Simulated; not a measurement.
# Ho2, PBE: a self-consistent calculation at fixed positions

Program: an electronic-structure code (development build), plane waves with its own PAW datasets. The cell is a known structure type with other elements put in, then strained and with its atoms displaced. It was generated, and needn't be a real material.

## Input

Lengths are in Å, energies in eV and positions fractional. Keys for the starting density, mixing and convergence are left out.

```yaml
crystal:
  lattice:
    - [1.920169, 3.179239, 0.010375]
    - [-1.754456, 3.083564, -0.020687]
    - [0.04886, -0.009365, 5.448071]
  atoms:
    - { symbol: Ho, position: [0.323208, 0.351768, 0.248635] }
    - { symbol: Ho, position: [0.644188, 0.668731, 0.744876] }
kpoints:
  mp_grid: { grid: [6, 6, 4], shift: [0.5, 0.5, 0.0] }
magnetization:
  spin_polarized: false
scf:
  occupations: { method: fermi_dirac }
  lower_state_search: "off"
hamiltonian:
  pseudopotentials: { kind: paw }
  xc: pbe
basis:
  ecutwfc: 420
```

## Result

- Free energy: -22634.0404 eV per cell, -11317.0202 eV per atom (its zero depends on the PAW datasets)
- Energy extrapolated to zero smearing: -22633.3784 eV per cell
- Valence electrons: 42
- k-points at the start of the run: 72
- Spin: not polarised

Electrons near each atom are the smooth valence density's integral over a sphere (radii in Å: Ho 1.40). The spheres may overlap, only waves up to 11 Å⁻¹ are summed, and the values aren't ionic charges.

| Atom | Electrons |
|---|---|
| Ho 1 | 18.98 |
| Ho 2 | 18.98 |

Long-wave Fourier components of the smooth valence density, as its integral over the cell times exp(-iG·r), in electrons:

| h k l | d, Å | Re | Im |
|---|---|---|---|
| 0 0 1 | 5.447 | -0.43 | -0.01 |
| 1 0 0 | 3.241 | -15.1 | -1.55 |
| 1 1 0 | 3.128 | -11.6 | -0.44 |
| 0 1 0 | 3.096 | -15.0 | 0.97 |
| 1 0 1 | 2.802 | -21.6 | -2.66 |
| 1 0 -1 | 2.769 | 21.8 | 1.79 |
| 0 0 2 | 2.724 | -25.3 | -1.03 |
| 1 1 -1 | 2.717 | -22.8 | -0.40 |
| 0 1 -1 | 2.711 | 21.3 | -1.81 |
| 1 1 1 | 2.708 | 23.0 | 1.34 |
| 0 1 1 | 2.672 | -20.8 | 0.92 |
| 1 0 2 | 2.099 | 11.0 | 1.59 |
| 1 0 -2 | 2.071 | 10.1 | 0.63 |
| 0 1 -2 | 2.062 | 10.3 | -1.08 |

This state isn't known to be the ground state.
